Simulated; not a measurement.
# F4Ni2, LDA +U: a self-consistent calculation at fixed positions

Program: an electronic-structure code (development build), plane waves with its own PAW datasets. The cell is strained, with displaced atoms. It was generated, and needn't be a real material.

## Input

Lengths are in Å, energies in eV and positions fractional. Keys for the starting density, mixing and convergence are left out.

```yaml
crystal:
  lattice:
    - [4.600197, -0.088177, 0.028692]
    - [-0.088177, 4.585923, 0.035532]
    - [0.019028, 0.023564, 2.985369]
  atoms:
    - { symbol: F, position: [0.304883, 0.300486, 0.003837] }
    - { symbol: F, position: [0.181001, 0.800769, 0.49453] }
    - { symbol: F, position: [0.702163, 0.693804, 0.990211] }
    - { symbol: F, position: [0.799998, 0.196977, 0.501028] }
    - { symbol: Ni, position: [0.00874, 0.988779, 0.002026] }
    - { symbol: Ni, position: [0.498622, 0.496706, 0.512681] }
kpoints:
  mp_grid: { grid: [4, 4, 6], shift: [0.0, 0.5, 0.0] }
magnetization:
  spin_polarized: true
scf:
  occupations: { method: fermi_dirac }
hamiltonian:
  pseudopotentials: { kind: paw }
  xc: lda
  hubbard:
    projectors: all-electron-ortho-atomic
    sites:
      - { species: Ni, l: d, u_eff: 1.77 }
      - { species: F, l: p, u_eff: 0.0 }
    v: [{ species: [Ni, F], l: [d, p], v: 1.07, r_cut: 2.269 }]
basis:
  ecutwfc: 420
```

## Result

- Free energy: -14719.8484 eV per cell, -2453.3081 eV per atom (its zero depends on the PAW datasets)
- Energy extrapolated to zero smearing: -14719.8484 eV per cell
- Valence electrons: 64
- k-points at the start of the run: 48
- Spin: collinear
- Total spin moment of the cell: about 0.0 μB

Electrons near each atom are the smooth valence density's integral over a sphere (radii in Å: F 0.96, Ni 1.38). The spheres may overlap, only waves up to 11 Å⁻¹ are summed, and the values aren't ionic charges. The spin moments are the program's own, from other spheres that don't overlap.

| Atom | Electrons | Spin moment, μB |
|---|---|---|
| F 1 | 6.72 | -0.05 |
| F 2 | 6.72 | 0.06 |
| F 3 | 6.72 | -0.05 |
| F 4 | 6.69 | 0.04 |
| Ni 5 | 18.09 | 1.54 |
| Ni 6 | 17.93 | -1.54 |

Long-wave Fourier components of the smooth valence density, as its integral over the cell times exp(-iG·r), in electrons:

| h k l | d, Å | Re | Im |
|---|---|---|---|
| 1 0 0 | 4.597 | 0.59 | -0.60 |
| 0 1 0 | 4.583 | -0.13 | 0.71 |
| 1 -1 0 | 3.310 | 30.5 | -2.83 |
| 1 1 0 | 3.185 | 29.8 | 1.40 |
| 0 0 1 | 2.985 | 0.03 | 0.95 |
| 0 1 1 | 2.520 | 18.1 | -0.21 |
| 1 0 1 | 2.519 | 17.3 | -1.97 |
| 1 0 -1 | 2.489 | 18.4 | 0.52 |
| 0 1 -1 | 2.483 | 18.3 | 2.26 |
| 2 0 0 | 2.299 | 9.42 | -1.55 |
| 0 2 0 | 2.292 | 8.89 | 1.77 |
| 1 -1 -1 | 2.219 | 15.5 | -2.30 |
| 1 -1 1 | 2.214 | 15.3 | -0.26 |
| 1 1 1 | 2.200 | -15.3 | -0.20 |

This state isn't known to be the ground state.
